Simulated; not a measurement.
# Ni2O4H4, r2SCAN +U: a self-consistent calculation at fixed positions

Program: an electronic-structure code (development build), plane waves with its own PAW datasets. The cell is a known structure type with other elements put in, then strained and with its atoms displaced. It was generated, and needn't be a real material.

## Input

Lengths are in Å, energies in eV and positions fractional. Keys for the starting density, mixing and convergence are left out.

```yaml
crystal:
  lattice:
    - [2.972576, 0.008987, -0.000637]
    - [1.470137, -5.182129, 0.04097]
    - [0.001136, 0.040976, -5.202533]
  atoms:
    - { symbol: Ni, position: [0.174706, 0.634501, 0.74389] }
    - { symbol: Ni, position: [0.802743, 0.378068, 0.242033] }
    - { symbol: O, position: [0.542235, 0.879296, 0.750409] }
    - { symbol: O, position: [0.453511, 0.111517, 0.250438] }
    - { symbol: O, position: [0.815164, 0.390921, 0.810981] }
    - { symbol: O, position: [0.20793, 0.606108, 0.295719] }
    - { symbol: H, position: [0.488435, 0.987935, 0.584613] }
    - { symbol: H, position: [0.490692, 0.013042, 0.089606] }
    - { symbol: H, position: [0.90918, 0.196685, 0.794103] }
    - { symbol: H, position: [0.103348, 0.80844, 0.301617] }
kpoints:
  mp_grid: { grid: [6, 4, 4], shift: [0.0, 0.0, 0.0] }
magnetization:
  spin_polarized: true
scf:
  occupations: { method: fermi_dirac }
hamiltonian:
  pseudopotentials: { kind: paw }
  xc: r2scan
  hubbard:
    projectors: atomic
    sites: [{ species: Ni, l: d, u_eff: 2.71 }]
    double_counting: amf
basis:
  ecutwfc: 500
```

## Result

- Free energy: -14030.1879 eV per cell, -1403.0188 eV per atom (its zero depends on the PAW datasets)
- Energy extrapolated to zero smearing: -14030.1878 eV per cell
- Valence electrons: 64
- k-points at the start of the run: 52
- Spin: collinear
- Total spin moment of the cell: about 4.0 μB

Electrons near each atom are the smooth valence density's integral over a sphere (radii in Å: Ni 1.38, O 0.95, H 0.66). The spheres may overlap, only waves up to 11 Å⁻¹ are summed, and the values aren't ionic charges. The spin moments are the program's own, from other spheres that don't overlap.

| Atom | Electrons | Spin moment, μB |
|---|---|---|
| Ni 1 | 17.69 | 1.68 |
| Ni 2 | 17.73 | 1.67 |
| O 3 | 5.87 | 0.04 |
| O 4 | 5.90 | 0.03 |
| O 5 | 5.88 | 0.06 |
| O 6 | 5.86 | 0.06 |
| H 7 | 0.89 | 0.00 |
| H 8 | 1.04 | 0.00 |
| H 9 | 0.94 | 0.00 |
| H 10 | 0.85 | 0.00 |

Long-wave Fourier components of the smooth valence density, as the integral over the cell of the density times exp(-iG·r), in electrons:

| h k l | d, Å | Re | Im |
|---|---|---|---|
| 0 0 1 | 5.202 | 0.65 | -0.19 |
| 0 1 0 | 5.186 | -20.5 | 1.00 |
| 0 1 -1 | 3.702 | 20.2 | -4.27 |
| 0 1 1 | 3.644 | -21.2 | -2.72 |
| 1 0 0 | 2.862 | 4.45 | 0.31 |
| 1 1 0 | 2.853 | 5.06 | -0.30 |
| 0 0 2 | 2.601 | -39.9 | 2.52 |
| 0 2 0 | 2.593 | 1.89 | 0.18 |
| 1 0 1 | 2.513 | 13.2 | 5.65 |
| 1 1 -1 | 2.506 | 11.6 | -2.48 |
| 1 0 -1 | 2.503 | -12.6 | 1.49 |
| 1 1 1 | 2.497 | -11.6 | -4.53 |
| 0 1 -2 | 2.340 | 15.1 | 1.53 |
| 0 2 -1 | 2.336 | -9.39 | 5.67 |

This state isn't known to be the ground state.
